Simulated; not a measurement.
# Mo2BiGeTe4, r2SCAN: a self-consistent calculation at fixed positions

Program: an electronic-structure code (development build), plane waves with its own PAW datasets. The cell is a known structure type with other elements put in, at an estimated volume. It was generated, and needn't be a real material.

## Input

Lengths are in Å, energies in eV and positions fractional. Keys for the starting density, mixing and convergence are left out.

```yaml
crystal:
  lattice:
    - [-4.066139, 4.066139, 3.433116]
    - [4.066139, -4.066139, 3.433116]
    - [4.066139, 4.066139, -3.433116]
  atoms:
    - { symbol: Mo, position: [0.5, 0.0, 0.5] }
    - { symbol: Mo, position: [0.0, 0.5, 0.5] }
    - { symbol: Bi, position: [0.5, 0.5, 0.0] }
    - { symbol: Ge, position: [0.0, 0.0, 0.0] }
    - { symbol: Te, position: [0.94972, 0.94972, 0.34988] }
    - { symbol: Te, position: [0.05028, 0.40016, 0.0] }
    - { symbol: Te, position: [0.59984, 0.59984, 0.65012] }
    - { symbol: Te, position: [0.40016, 0.05028, 0.0] }
kpoints:
  mp_grid: { grid: [4, 4, 3], shift: [0.0, 0.0, 0.5] }
magnetization:
  spin_polarized: false
scf:
  occupations: { method: gaussian, width: 0.1928 }
  lower_state_search: "off"
hamiltonian:
  pseudopotentials: { kind: paw }
  xc: r2scan
basis:
  ecutwfc: 500
```

## Result

- Free energy: -54617.5901 eV per cell, -6827.1988 eV per atom (its zero depends on the PAW datasets)
- Energy extrapolated to zero smearing: -54617.4711 eV per cell
- Valence electrons: 121
- k-points at the start of the run: 17
- Spin: not polarised

Electrons near each atom are the smooth valence density's integral over a sphere (radii in Å: Mo 1.40, Bi 1.40, Ge 1.40, Te 1.40). The spheres may overlap, only waves up to 11 Å⁻¹ are summed, and the values aren't ionic charges.

| Atom | Electrons |
|---|---|
| Mo 1 | 12.08 |
| Mo 2 | 12.08 |
| Bi 3 | 12.99 |
| Ge 4 | 13.21 |
| Te 5 | 14.15 |
| Te 6 | 14.15 |
| Te 7 | 14.14 |
| Te 8 | 14.15 |

Long-wave Fourier components of the smooth valence density, as its integral over the cell times exp(-iG·r), in electrons:

| h k l | d, Å | Re | Im |
|---|---|---|---|
| 0 0 1 | 5.750 | 12.3 | 0.00 |
| 1 -1 0 | 5.750 | 12.3 | 0.00 |
| 0 1 0 | 5.246 | 4.02 | 0.00 |
| 0 1 -1 | 5.246 | 4.02 | 0.00 |
| 1 0 0 | 5.246 | 4.02 | 0.00 |
| 1 0 -1 | 5.246 | 4.02 | 0.00 |
| 1 -1 1 | 4.066 | 13.7 | 0.00 |
| 1 -1 -1 | 4.066 | 13.7 | 0.00 |
| 1 1 -1 | 3.433 | -3.05 | 0.00 |
| 0 1 1 | 3.214 | -0.07 | -28.3 |
| 0 1 -2 | 3.214 | -0.07 | -28.3 |
| 1 0 1 | 3.214 | -0.07 | -28.3 |
| 1 0 -2 | 3.214 | -0.07 | -28.3 |
| 1 -2 0 | 3.214 | -0.07 | -28.3 |

This state isn't known to be the ground state.
